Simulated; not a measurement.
# ZnI2, ωPBEh: a self-consistent calculation at fixed positions

Program: an electronic-structure code (development build), plane waves with its own PAW datasets. The cell is a known structure type with other elements put in, at an estimated volume, with no exact symmetry. It was generated, and needn't be a real material.

## Input

Lengths are in Å, energies in eV and positions fractional. Keys for the starting density, mixing and convergence are left out.

```yaml
crystal:
  lattice:
    - [4.29543525, 0.18703435, 0.10829835]
    - [-1.9857406, 3.53600704, -0.10039991]
    - [-1.91110375, 1.02626778, 7.159747]
  atoms:
    - { symbol: Zn, position: [0.998261, 0.968851, 0.999735] }
    - { symbol: I, position: [0.276964, 0.727626, 0.763433] }
    - { symbol: I, position: [0.742639, 0.259491, 0.257458] }
kpoints:
  mp_grid: { grid: [3, 3, 2], shift: [0, 0, 0] }
magnetization:
  spin_polarized: false
scf:
  occupations: { method: methfessel_paxton, width: 0.0122 }
hamiltonian:
  pseudopotentials: { kind: paw }
  xc: wpbeh
basis:
  ecutwfc: 420
```

## Result

The hybrid ran on the mesh above. Its free energy and density were then corrected to a 5×5×3 mesh, by adding the change that a PBE run showed between the two meshes.

- Free energy: -18348.2648 eV per cell, -6116.0883 eV per atom (its zero depends on the PAW datasets)
- Valence electrons: 46
- k-points at the start of the run: 10
- Spin: not polarised

Electrons near each atom are the smooth valence density's integral over a sphere (radii in Å: Zn 1.40, I 1.40). The spheres may overlap, only waves up to 11 Å⁻¹ are summed, and the values aren't ionic charges.

| Atom | Electrons |
|---|---|
| Zn 1 | 10.72 |
| I 2 | 15.03 |
| I 3 | 15.04 |

Long-wave Fourier components of the smooth valence density, as the integral over the cell of the density times exp(-iG·r), in electrons:

| h k l | d, Å | Re | Im |
|---|---|---|---|
| 0 0 1 | 7.220 | 11.6 | -0.06 |
| 1 0 0 | 3.797 | 6.72 | 0.26 |
| 0 0 2 | 3.610 | -13.9 | 3.08 |
| 0 1 0 | 3.585 | 6.58 | 1.66 |
| 1 0 -1 | 3.580 | -14.0 | -0.01 |
| 1 -1 -1 | 3.469 | 13.0 | -1.81 |
| 1 -1 0 | 3.430 | -13.1 | 0.59 |
| 0 1 1 | 3.402 | -13.6 | 2.33 |
| 1 0 1 | 3.178 | 29.4 | -2.54 |
| 0 1 -1 | 3.049 | 28.5 | 3.78 |
| 1 -1 -2 | 2.892 | 27.3 | -0.99 |
| 1 0 -2 | 2.828 | 9.33 | 0.15 |
| 1 -1 1 | 2.825 | 3.67 | -0.76 |
| 0 1 2 | 2.739 | 8.87 | 1.49 |

This state isn't known to be the ground state.
